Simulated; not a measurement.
# As4Ru2, HSE06: a self-consistent calculation at fixed positions

Program: an electronic-structure code (development build), plane waves with its own PAW datasets. The cell is a known structure type with other elements put in, at an estimated volume. It was generated, and needn't be a real material.

## Input

Lengths are in Å, energies in eV and positions fractional. Keys for the starting density, mixing and convergence are left out.

```yaml
crystal:
  lattice:
    - [5.43248094, 0.0, 0.0]
    - [0.0, 6.11337876, 0.0]
    - [0.0, 0.0, 2.93677422]
  atoms:
    - { symbol: As, position: [0.18, 0.36, 0.0] }
    - { symbol: As, position: [0.82, 0.64, 0.0] }
    - { symbol: As, position: [0.68, 0.14, 0.5] }
    - { symbol: As, position: [0.32, 0.86, 0.5] }
    - { symbol: Ru, position: [0.0, 0.0, 0.0], spin: 2.0 }
    - { symbol: Ru, position: [0.5, 0.5, 0.5], spin: 2.0 }
kpoints:
  mp_grid: { grid: [2, 2, 4], shift: [0, 0, 0] }
magnetization:
  spin_polarized: true
scf:
  occupations: { method: fermi_dirac, width: 0.1283 }
hamiltonian:
  pseudopotentials: { kind: paw }
  xc: hse06
basis:
  ecutwfc: 420
```

## Result

The hybrid ran on the mesh above. Its free energy and density were then corrected to a 4×3×6 mesh, by adding the change that a PBE run showed between the two meshes.

- Free energy: -31192.9808 eV per cell, -5198.8301 eV per atom (its zero depends on the PAW datasets)
- Valence electrons: 92
- k-points at the start of the run: 12
- Spin: collinear, with every site's spin moment under 0.01 μB

Electrons near each atom are the smooth valence density's integral over a sphere (radii in Å: As 1.40, Ru 1.40). The spheres may overlap, only waves up to 11 Å⁻¹ are summed, and the values aren't ionic charges.

| Atom | Electrons |
|---|---|
| As 1 | 14.32 |
| As 2 | 14.32 |
| As 3 | 14.32 |
| As 4 | 14.32 |
| Ru 5 | 15.65 |
| Ru 6 | 15.65 |

Long-wave Fourier components of the smooth valence density, as its integral over the cell times exp(-iG·r), in electrons:

| h k l | d, Å | Re | Im |
|---|---|---|---|
| 1 1 0 | 4.061 | 11.2 | 0.00 |
| 1 -1 0 | 4.061 | 11.2 | 0.00 |
| 0 2 0 | 3.057 | 12.0 | 0.00 |
| 2 0 0 | 2.716 | -6.35 | 0.00 |
| 1 2 0 | 2.664 | 32.6 | 0.00 |
| 1 -2 0 | 2.664 | -32.6 | 0.00 |
| 0 1 1 | 2.647 | -6.33 | 0.00 |
| 0 1 -1 | 2.647 | -6.33 | 0.00 |
| 1 0 1 | 2.583 | 32.2 | 0.00 |
| 1 0 -1 | 2.583 | 32.2 | 0.00 |
| 2 1 0 | 2.482 | -20.7 | 0.00 |
| 2 -1 0 | 2.482 | 20.7 | 0.00 |
| 1 1 1 | 2.380 | -23.5 | 0.00 |
| 1 1 -1 | 2.380 | -23.5 | 0.00 |

This state isn't known to be the ground state.
